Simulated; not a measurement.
# CsHg, a composed functional: a self-consistent calculation at fixed positions

Program: an electronic-structure code (development build), plane waves with its own PAW datasets. The cell is a known structure type with other elements put in, at an estimated volume. It was generated, and needn't be a real material.

## Input

Lengths are in Å, energies in eV and positions fractional. Keys for the starting density, mixing and convergence are left out.

```yaml
crystal:
  lattice:
    - [0.0, 3.498112, 3.498112]
    - [3.498112, 0.0, 3.498112]
    - [3.498112, 3.498112, 0.0]
  atoms:
    - { symbol: Cs, position: [0.0, 0.0, 0.0] }
    - { symbol: Hg, position: [0.5, 0.5, 0.5] }
kpoints:
  mp_grid: { grid: [5, 5, 5], shift: [0.0, 0.0, 0.0] }
magnetization:
  spin_polarized: false
scf:
  occupations: { method: fermi_dirac }
  lower_state_search: "off"
hamiltonian:
  pseudopotentials: { kind: paw }
  xc: { exchange: r2scan, correlation: pbe }
basis:
  ecutwfc: 500
```

## Result

- Free energy: -19511.2420 eV per cell, -9755.6210 eV per atom (its zero depends on the PAW datasets)
- Energy extrapolated to zero smearing: -19511.2173 eV per cell
- Valence electrons: 29
- k-points at the start of the run: 10
- Spin: not polarised

Electrons near each atom are the smooth valence density's integral over a sphere (radii in Å: Cs 1.40, Hg 1.40). The spheres may overlap, only waves up to 11 Å⁻¹ are summed, and the values aren't ionic charges.

| Atom | Electrons |
|---|---|
| Cs 1 | 6.70 |
| Hg 2 | 18.58 |

Long-wave Fourier components of the smooth valence density, as its integral over the cell times exp(-iG·r), in electrons:

| h k l | d, Å | Re | Im |
|---|---|---|---|
| 0 0 1 | 4.039 | -10.6 | 0.00 |
| 0 1 0 | 4.039 | -10.6 | 0.00 |
| 1 0 0 | 4.039 | -10.6 | 0.00 |
| 1 1 1 | 4.039 | -10.6 | 0.00 |
| 0 1 1 | 3.498 | 17.9 | 0.00 |
| 1 0 1 | 3.498 | 17.9 | 0.00 |
| 1 1 0 | 3.498 | 17.9 | 0.00 |
| 0 1 -1 | 2.474 | 12.2 | 0.00 |
| 1 0 -1 | 2.474 | 12.2 | 0.00 |
| 1 1 2 | 2.474 | 12.2 | 0.00 |
| 1 2 1 | 2.474 | 12.2 | 0.00 |
| 1 -1 0 | 2.474 | 12.2 | 0.00 |
| 2 1 1 | 2.474 | 12.2 | 0.00 |
| 0 1 2 | 2.109 | -7.57 | 0.00 |

This state isn't known to be the ground state.
